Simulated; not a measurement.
# K3Si3Sb, PBE: a self-consistent calculation at fixed positions

Program: an electronic-structure code (development build), plane waves with its own PAW datasets. The cell is a crystal's, with a point defect. It was generated, and needn't be a real material.

## Input

Lengths are in Å, energies in eV and positions fractional. Keys for the starting density, mixing and convergence are left out.

```yaml
crystal:
  lattice:
    - [6.011564, -0.080887, -0.065873]
    - [-3.075832, 5.375448, 0.001974]
    - [-3.105371, 1.7774, 7.161798]
  atoms:
    - { symbol: K, position: [0.475816, 0.509191, 0.486336] }
    - { symbol: Si, position: [0.493502, 0.013925, 0.964899] }
    - { symbol: Si, position: [0.005408, 0.490156, 0.985223] }
    - { symbol: Si, position: [0.51932, 0.482708, 0.008918] }
    - { symbol: Sb, position: [0.742935, 0.250122, 0.256771] }
    - { symbol: K, position: [0.073242, 0.925945, 0.243684] }
    - { symbol: K, position: [0.923845, 0.117684, 0.734937] }
kpoints:
  mp_grid: { grid: [4, 4, 3], shift: [0.5, 0.5, 0.5] }
magnetization:
  spin_polarized: false
scf:
  occupations: { method: fermi_dirac }
  lower_state_search: "off"
hamiltonian:
  pseudopotentials: { kind: paw }
  xc: pbe
basis:
  ecutwfc: 420
```

## Result

- Free energy: -13003.7360 eV per cell, -1857.6766 eV per atom (its zero depends on the PAW datasets)
- Energy extrapolated to zero smearing: -13003.6914 eV per cell
- Valence electrons: 54
- k-points at the start of the run: 24
- Spin: not polarised

Electrons near each atom are the smooth valence density's integral over a sphere (radii in Å: K 1.40, Si 1.40, Sb 1.40). The spheres may overlap, only waves up to 11 Å⁻¹ are summed, and the values aren't ionic charges.

| Atom | Electrons |
|---|---|
| K 1 | 7.81 |
| Si 2 | 2.89 |
| Si 3 | 2.91 |
| Si 4 | 3.17 |
| Sb 5 | 13.33 |
| K 6 | 7.87 |
| K 7 | 7.86 |

Long-wave Fourier components of the smooth valence density, as its integral over the cell times exp(-iG·r), in electrons:

| h k l | d, Å | Re | Im |
|---|---|---|---|
| 0 0 1 | 7.138 | 1.08 | -13.3 |
| 0 1 0 | 5.190 | 1.84 | -14.2 |
| 1 -1 -1 | 5.157 | 3.66 | -11.9 |
| 1 0 0 | 5.003 | 2.46 | 11.3 |
| 0 1 1 | 4.751 | -0.12 | 0.05 |
| 1 -1 0 | 4.722 | -1.09 | 1.28 |
| 1 0 -1 | 4.706 | -1.62 | -0.67 |
| 0 1 -1 | 3.801 | 7.63 | 0.35 |
| 1 -1 -2 | 3.790 | 8.49 | 2.46 |
| 1 0 1 | 3.676 | 8.78 | 0.84 |
| 0 0 2 | 3.569 | -11.6 | 1.29 |
| 1 0 -2 | 3.340 | -15.4 | -7.92 |
| 0 1 2 | 3.320 | -15.2 | 9.09 |
| 1 -1 1 | 3.309 | -15.7 | 5.11 |

This state isn't known to be the ground state.
